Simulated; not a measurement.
# MgSr, PBE: a self-consistent calculation at fixed positions

Program: an electronic-structure code (development build), plane waves with its own PAW datasets. The cell is a crystal's, with a point defect. It was generated, and needn't be a real material.

## Input

Lengths are in Å, energies in eV and positions fractional. Keys for the starting density, mixing and convergence are left out.

```yaml
crystal:
  lattice:
    - [4.020914, 0.098224, 0.060103]
    - [0.098224, 3.952429, -0.003007]
    - [0.060103, -0.003007, 3.897165]
  atoms:
    - { symbol: Mg, position: [0.497471, 0.612921, 0.500825] }
    - { symbol: Sr, position: [0.056297, 0.10376, 0.012977] }
kpoints:
  mp_grid: { grid: [5, 5, 5], shift: [0.0, 0.5, 0.5] }
magnetization:
  spin_polarized: false
scf:
  occupations: { method: methfessel_paxton, width: 0.0163 }
  lower_state_search: "off"
hamiltonian:
  pseudopotentials: { kind: paw }
  xc: pbe
basis:
  ecutwfc: 420
```

## Result

- Free energy: -5467.8663 eV per cell, -2733.9332 eV per atom (its zero depends on the PAW datasets)
- Energy extrapolated to zero smearing: -5467.8663 eV per cell
- Valence electrons: 20
- k-points at the start of the run: 63
- Spin: not polarised

Electrons near each atom are the smooth valence density's integral over a sphere (radii in Å: Mg 1.40, Sr 1.40). The spheres may overlap, only waves up to 11 Å⁻¹ are summed, and the values aren't ionic charges.

| Atom | Electrons |
|---|---|
| Mg 1 | 8.90 |
| Sr 2 | 8.09 |

Long-wave Fourier components of the smooth valence density, as its integral over the cell times exp(-iG·r), in electrons:

| h k l | d, Å | Re | Im |
|---|---|---|---|
| 1 0 0 | 4.016 | -2.26 | -2.25 |
| 0 1 0 | 3.949 | -1.22 | 1.51 |
| 0 0 1 | 3.896 | -1.95 | -0.45 |
| 1 1 0 | 2.888 | 7.68 | -8.12 |
| 1 0 1 | 2.840 | 10.8 | -1.73 |
| 0 1 -1 | 2.777 | 8.69 | -6.66 |
| 0 1 1 | 2.770 | 8.22 | -7.25 |
| 1 0 -1 | 2.755 | 10.8 | -0.96 |
| 1 -1 0 | 2.749 | 9.02 | 5.72 |
| 1 1 1 | 2.342 | -3.24 | 1.09 |
| 1 1 -1 | 2.298 | -2.85 | 1.38 |
| 1 -1 1 | 2.270 | -1.57 | -3.38 |
| 1 -1 -1 | 2.222 | -1.75 | -2.95 |
| 2 0 0 | 2.008 | 7.58 | -1.33 |

This state isn't known to be the ground state.
